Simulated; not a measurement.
# S4Bi3Ta, a composed functional: a self-consistent calculation at fixed positions

Program: an electronic-structure code (development build), plane waves with its own PAW datasets. The cell is a known structure type with other elements put in, at an estimated volume. It was generated, and needn't be a real material.

## Input

Lengths are in Å, energies in eV and positions fractional. Keys for the starting density, mixing and convergence are left out.

```yaml
crystal:
  lattice:
    - [-3.856395, 3.856395, 3.856395]
    - [3.856395, -3.856395, 3.856395]
    - [3.856395, 3.856395, -3.856395]
  atoms:
    - { symbol: S, position: [0.36, 0.36, 0.36] }
    - { symbol: S, position: [0.64, 0.0, 0.0] }
    - { symbol: S, position: [0.0, 0.0, 0.64] }
    - { symbol: S, position: [0.0, 0.64, 0.0] }
    - { symbol: Bi, position: [0.0, 0.5, 0.5] }
    - { symbol: Bi, position: [0.5, 0.0, 0.5] }
    - { symbol: Bi, position: [0.5, 0.5, 0.0] }
    - { symbol: Ta, position: [0.0, 0.0, 0.0] }
kpoints:
  mp_grid: { grid: [4, 4, 4], shift: [0.0, 0.0, 0.0] }
magnetization:
  spin_polarized: false
scf:
  occupations: { method: fermi_dirac, width: 0.0502 }
  lower_state_search: "off"
hamiltonian:
  pseudopotentials: { kind: paw }
  xc: { exchange: r2scan, correlation: pbe }
basis:
  ecutwfc: 500
```

## Result

- Free energy: -50793.8915 eV per cell, -6349.2364 eV per atom (its zero depends on the PAW datasets)
- Energy extrapolated to zero smearing: -50793.8675 eV per cell
- Valence electrons: 82
- k-points at the start of the run: 8
- Spin: not polarised

Electrons near each atom are the smooth valence density's integral over a sphere (radii in Å: S 1.32, Bi 1.40, Ta 1.40). The spheres may overlap, only waves up to 11 Å⁻¹ are summed, and the values aren't ionic charges.

| Atom | Electrons |
|---|---|
| S 1 | 5.26 |
| S 2 | 5.26 |
| S 3 | 5.26 |
| S 4 | 5.26 |
| Bi 5 | 12.54 |
| Bi 6 | 12.54 |
| Bi 7 | 12.54 |
| Ta 8 | 11.05 |

Long-wave Fourier components of the smooth valence density, as its integral over the cell times exp(-iG·r), in electrons:

| h k l | d, Å | Re | Im |
|---|---|---|---|
| 0 0 1 | 5.454 | 1.57 | 0.00 |
| 0 1 0 | 5.454 | 1.57 | 0.00 |
| 0 1 -1 | 5.454 | 1.57 | 0.00 |
| 1 0 0 | 5.454 | 1.57 | 0.00 |
| 1 0 -1 | 5.454 | 1.57 | 0.00 |
| 1 -1 0 | 5.454 | 1.57 | 0.00 |
| 1 1 -1 | 3.856 | 28.2 | 0.00 |
| 1 -1 1 | 3.856 | 28.2 | 0.00 |
| 1 -1 -1 | 3.856 | 28.2 | 0.00 |
| 0 1 1 | 3.149 | -2.59 | 7.22 |
| 0 1 -2 | 3.149 | -2.59 | 7.22 |
| 0 2 -1 | 3.149 | -2.59 | -7.22 |
| 1 0 1 | 3.149 | -2.59 | 7.22 |
| 1 0 -2 | 3.149 | -2.59 | 7.22 |

This state isn't known to be the ground state.
